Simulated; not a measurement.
# Te4Au2I2, PBE: a self-consistent calculation at fixed positions

Program: an electronic-structure code (development build), plane waves with its own PAW datasets. The cell is strained, with displaced atoms. It was generated, and needn't be a real material.

## Input

Lengths are in Å, energies in eV and positions fractional. Keys for the starting density, mixing and convergence are left out.

```yaml
crystal:
  lattice:
    - [3.995629, -0.083703, 0.003015]
    - [-0.259591, 12.268822, -0.220531]
    - [0.003524, -0.083118, 4.728441]
  atoms:
    - { symbol: Te, position: [0.533516, 0.076979, 0.178078] }
    - { symbol: Te, position: [0.473983, 0.426371, 0.10716] }
    - { symbol: Te, position: [0.414428, 0.902352, 0.82505] }
    - { symbol: Te, position: [0.522127, 0.562248, 0.844451] }
    - { symbol: Au, position: [0.031467, 0.990684, 0.520776] }
    - { symbol: Au, position: [0.979204, 0.492476, 0.595025] }
    - { symbol: I, position: [0.02569, 0.214886, 0.721244] }
    - { symbol: I, position: [0.014377, 0.7701, 0.229864] }
kpoints:
  mp_grid: { grid: [5, 2, 4], shift: [0.0, 0.5, 0.5] }
magnetization:
  spin_polarized: false
scf:
  occupations: { method: methfessel_paxton, width: 0.2482 }
  lower_state_search: "off"
hamiltonian:
  pseudopotentials: { kind: paw }
  xc: pbe
basis:
  ecutwfc: 420
```

## Result

- Free energy: -69238.5720 eV per cell, -8654.8215 eV per atom (its zero depends on the PAW datasets)
- Energy extrapolated to zero smearing: -69238.5753 eV per cell
- Valence electrons: 136
- k-points at the start of the run: 20
- Spin: not polarised

Electrons near each atom are the smooth valence density's integral over a sphere (radii in Å: Te 1.40, Au 1.40, I 1.40). The spheres may overlap, only waves up to 11 Å⁻¹ are summed, and the values aren't ionic charges.

| Atom | Electrons |
|---|---|
| Te 1 | 14.05 |
| Te 2 | 14.56 |
| Te 3 | 14.18 |
| Te 4 | 14.85 |
| Au 5 | 18.02 |
| Au 6 | 18.05 |
| I 7 | 15.08 |
| I 8 | 15.09 |

Long-wave Fourier components of the smooth valence density, as its integral over the cell times exp(-iG·r), in electrons:

| h k l | d, Å | Re | Im |
|---|---|---|---|
| 0 1 0 | 12.255 | 3.87 | 1.15 |
| 0 2 0 | 6.128 | 35.9 | 3.82 |
| 0 0 1 | 4.726 | -0.90 | 13.0 |
| 0 1 -1 | 4.463 | -15.7 | 11.3 |
| 0 1 1 | 4.358 | -1.01 | -5.89 |
| 0 3 0 | 4.085 | -20.7 | -2.30 |
| 1 0 0 | 3.993 | 9.04 | -7.76 |
| 1 -1 0 | 3.844 | 4.22 | -8.25 |
| 0 2 -1 | 3.808 | -12.1 | -8.49 |
| 1 1 0 | 3.750 | 8.85 | -6.74 |
| 0 2 1 | 3.680 | -8.74 | 12.1 |
| 1 -2 0 | 3.412 | -26.2 | 1.44 |
| 1 2 0 | 3.283 | -8.67 | 0.93 |
| 0 3 -1 | 3.146 | 42.3 | 7.16 |

This state isn't known to be the ground state.
